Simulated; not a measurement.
# BiKFO5Li6, PBE: a self-consistent calculation at fixed positions

Program: an electronic-structure code (development build), plane waves with its own PAW datasets. The cell is a crystal's, with a point defect. It was generated, and needn't be a real material.

## Input

Lengths are in Å, energies in eV and positions fractional. Keys for the starting density, mixing and convergence are left out.

```yaml
crystal:
  lattice:
    - [4.197149, 2.364483, 2.377563]
    - [-4.215912, 2.41354, 2.361016]
    - [0.033103, -4.882546, 2.473734]
  atoms:
    - { symbol: Bi, position: [0.015837, 0.994659, 0.997343] }
    - { symbol: K, position: [0.492537, 0.518117, 0.496385] }
    - { symbol: F, position: [0.280179, 0.91315, 0.270265] }
    - { symbol: O, position: [0.272907, 0.283771, 0.914832] }
    - { symbol: O, position: [0.910392, 0.282509, 0.287665] }
    - { symbol: O, position: [0.718044, 0.082969, 0.70153] }
    - { symbol: O, position: [0.089998, 0.728179, 0.718466] }
    - { symbol: O, position: [0.713212, 0.705342, 0.075601] }
    - { symbol: Li, position: [0.652904, 0.338886, 0.99733] }
    - { symbol: Li, position: [0.99475, 0.66038, 0.334276] }
    - { symbol: Li, position: [0.336182, 0.999129, 0.652216] }
    - { symbol: Li, position: [0.338718, 0.656131, 0.995653] }
    - { symbol: Li, position: [0.99499, 0.333229, 0.643081] }
    - { symbol: Li, position: [0.648388, 0.993703, 0.356239] }
kpoints:
  mp_grid: { grid: [4, 4, 4], shift: [0.5, 0.0, 0.0] }
magnetization:
  spin_polarized: false
scf:
  occupations: { method: cold, width: 0.2647 }
  lower_state_search: "off"
hamiltonian:
  pseudopotentials: { kind: paw }
  xc: pbe
basis:
  ecutwfc: 420
```

## Result

- Free energy: -18815.7768 eV per cell, -1343.9841 eV per atom (its zero depends on the PAW datasets)
- Energy extrapolated to zero smearing: -18815.7635 eV per cell
- Valence electrons: 79
- k-points at the start of the run: 32
- Spin: not polarised

Electrons near each atom are the smooth valence density's integral over a sphere (radii in Å: Bi 1.40, K 1.40, F 0.96, O 0.95, Li 1.40). The spheres may overlap, only waves up to 11 Å⁻¹ are summed, and the values aren't ionic charges.

| Atom | Electrons |
|---|---|
| Bi 1 | 13.28 |
| K 2 | 7.88 |
| F 3 | 6.82 |
| O 4 | 5.74 |
| O 5 | 5.67 |
| O 6 | 5.70 |
| O 7 | 5.74 |
| O 8 | 5.69 |
| Li 9 | 3.82 |
| Li 10 | 3.75 |
| Li 11 | 3.82 |
| Li 12 | 3.90 |
| Li 13 | 3.99 |
| Li 14 | 4.06 |

Long-wave Fourier components of the smooth valence density, as its integral over the cell times exp(-iG·r), in electrons:

| h k l | d, Å | Re | Im |
|---|---|---|---|
| 0 0 1 | 5.194 | 8.65 | -0.60 |
| 0 1 0 | 5.091 | 9.90 | 1.63 |
| 1 0 0 | 5.082 | 8.97 | -2.25 |
| 0 1 -1 | 4.220 | 5.34 | 0.26 |
| 1 -1 0 | 4.206 | 5.87 | -1.03 |
| 1 0 -1 | 4.178 | 7.18 | -2.18 |
| 1 -1 1 | 3.287 | 14.4 | -1.75 |
| 1 0 1 | 3.257 | 10.1 | -1.09 |
| 1 -1 -1 | 3.252 | 16.3 | -4.03 |
| 0 1 1 | 3.242 | 10.1 | 0.39 |
| 1 1 -1 | 3.208 | 15.2 | -0.81 |
| 1 1 0 | 3.193 | 11.8 | -2.56 |
| 0 1 -2 | 2.601 | -12.3 | 0.60 |
| 0 0 2 | 2.597 | 0.90 | -0.15 |

This state isn't known to be the ground state.
